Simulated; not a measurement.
# CrF3K, PBE: a self-consistent calculation at fixed positions

Program: an electronic-structure code (development build), plane waves with its own PAW datasets. The cell is a known structure type with other elements put in, at an estimated volume. It was generated, and needn't be a real material.

## Input

Lengths are in Å, energies in eV and positions fractional. Keys for the starting density, mixing and convergence are left out.

```yaml
crystal:
  lattice:
    - [4.29920153, 0.0, 0.0]
    - [0.0, 4.29920153, 0.0]
    - [0.0, 0.0, 4.29920153]
  atoms:
    - { symbol: Cr, position: [0.0, 0.0, 0.0], spin: 4.0 }
    - { symbol: F, position: [0.5, 0.0, 0.0] }
    - { symbol: F, position: [0.0, 0.5, 0.0] }
    - { symbol: F, position: [0.0, 0.0, 0.5] }
    - { symbol: K, position: [0.5, 0.5, 0.5] }
kpoints:
  mp_grid: { grid: [4, 4, 4], shift: [0.0, 0.0, 0.0] }
magnetization:
  spin_polarized: true
scf:
  occupations: { method: fermi_dirac, width: 0.0865 }
hamiltonian:
  pseudopotentials: { kind: paw }
  xc: pbe
basis:
  ecutwfc: 420
```

## Result

- Free energy: -7344.6366 eV per cell, -1468.9273 eV per atom (its zero depends on the PAW datasets)
- Energy extrapolated to zero smearing: -7344.6149 eV per cell
- Valence electrons: 44
- k-points at the start of the run: 10
- Spin: collinear
- Total spin moment of the cell: about 4.0 μB

Electrons near each atom are the smooth valence density's integral over a sphere (radii in Å: Cr 1.40, F 0.96, K 1.40). The spheres may overlap, only waves up to 11 Å⁻¹ are summed, and the values aren't ionic charges. The spin moments are the program's own, from other spheres that don't overlap.

| Atom | Electrons | Spin moment, μB |
|---|---|---|
| Cr 1 | 13.04 | 3.29 |
| F 2 | 6.69 | 0.02 |
| F 3 | 6.69 | 0.02 |
| F 4 | 6.69 | 0.02 |
| K 5 | 7.80 | 0.00 |

Long-wave Fourier components of the smooth valence density, as its integral over the cell times exp(-iG·r), in electrons:

| h k l | d, Å | Re | Im |
|---|---|---|---|
| 0 0 1 | 4.299 | 10.9 | 0.00 |
| 0 1 0 | 4.299 | 10.9 | 0.00 |
| 1 0 0 | 4.299 | 10.9 | 0.00 |
| 0 1 1 | 3.040 | 8.98 | 0.00 |
| 0 1 -1 | 3.040 | 8.98 | 0.00 |
| 1 0 1 | 3.040 | 8.98 | 0.00 |
| 1 0 -1 | 3.040 | 8.98 | 0.00 |
| 1 1 0 | 3.040 | 8.98 | 0.00 |
| 1 -1 0 | 3.040 | 8.98 | 0.00 |
| 1 1 1 | 2.482 | -10.5 | 0.00 |
| 1 1 -1 | 2.482 | -10.5 | 0.00 |
| 1 -1 1 | 2.482 | -10.5 | 0.00 |
| 1 -1 -1 | 2.482 | -10.5 | 0.00 |
| 0 0 2 | 2.150 | 23.5 | 0.00 |

This state isn't known to be the ground state.
